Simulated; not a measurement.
# Ir4Sr2B4, PBEsol with spin-orbit coupling: a self-consistent calculation at fixed positions

Program: an electronic-structure code (development build), plane waves with its own PAW datasets. The cell is a known structure type with other elements put in, at an estimated volume. It was generated, and needn't be a real material.

## Input

Lengths are in Å, energies in eV and positions fractional. Keys for the starting density, mixing and convergence are left out.

```yaml
crystal:
  lattice:
    - [0.0, 4.691402, 2.98934]
    - [0.0, -4.691402, 2.98934]
    - [5.326805, 0.0, -2.98934]
  atoms:
    - { symbol: Ir, position: [0.3699, 0.3699, 0.7398] }
    - { symbol: Ir, position: [0.6301, 0.6301, 0.2602] }
    - { symbol: Ir, position: [0.3801, 0.8801, 0.7602] }
    - { symbol: Ir, position: [0.1199, 0.6199, 0.2398] }
    - { symbol: Sr, position: [0.0, 0.0, 0.0] }
    - { symbol: Sr, position: [0.75, 0.25, 0.5] }
    - { symbol: B, position: [0.328, 0.672, 0.0] }
    - { symbol: B, position: [0.672, 0.328, 0.0] }
    - { symbol: B, position: [0.422, 0.578, 0.5] }
    - { symbol: B, position: [0.078, 0.922, 0.5] }
kpoints:
  mp_grid: { grid: [4, 4, 4], shift: [0.5, 0.5, 0.5] }
magnetization:
  noncollinear: true
  spin_orbit: true
scf:
  occupations: { method: fermi_dirac }
hamiltonian:
  pseudopotentials: { kind: paw_fr }
  xc: pbesol
basis:
  ecutwfc: 420
```

## Result

- Free energy: -54923.3787 eV per cell, -5492.3379 eV per atom (its zero depends on the PAW datasets)
- Energy extrapolated to zero smearing: -54923.3433 eV per cell
- Valence electrons: 100
- k-points at the start of the run: 15
- Spin: spinor wavefunctions, with every site's spin moment under 0.01 μB

Electrons near each atom are the smooth valence density's integral over a sphere (radii in Å: Ir 1.40, Sr 1.40, B 1.15). The spheres may overlap, only waves up to 11 Å⁻¹ are summed, and the values aren't ionic charges.

| Atom | Electrons |
|---|---|
| Ir 1 | 16.44 |
| Ir 2 | 16.44 |
| Ir 3 | 16.44 |
| Ir 4 | 16.44 |
| Sr 5 | 8.16 |
| Sr 6 | 8.16 |
| B 7 | 3.21 |
| B 8 | 3.21 |
| B 9 | 3.21 |
| B 10 | 3.21 |

Long-wave Fourier components of the smooth valence density, as its integral over the cell times exp(-iG·r), in electrons:

| h k l | d, Å | Re | Im |
|---|---|---|---|
| 0 1 0 | 4.557 | -13.4 | 13.4 |
| 0 1 -1 | 4.557 | -13.4 | -13.4 |
| 1 0 0 | 4.557 | -13.4 | -13.4 |
| 1 0 -1 | 4.557 | -13.4 | 13.4 |
| 1 -1 1 | 3.521 | 4.14 | 0.00 |
| 1 -1 -1 | 3.521 | 4.14 | 0.00 |
| 0 1 1 | 2.903 | 18.1 | 18.1 |
| 0 1 -2 | 2.903 | 18.1 | -18.1 |
| 1 0 1 | 2.903 | 18.1 | -18.1 |
| 1 0 -2 | 2.903 | 18.1 | 18.1 |
| 1 -2 0 | 2.682 | -5.86 | 5.86 |
| 1 -2 1 | 2.682 | -5.86 | -5.86 |
| 2 -1 0 | 2.682 | -5.86 | 5.86 |
| 2 -1 -1 | 2.682 | -5.86 | -5.86 |

This state isn't known to be the ground state.
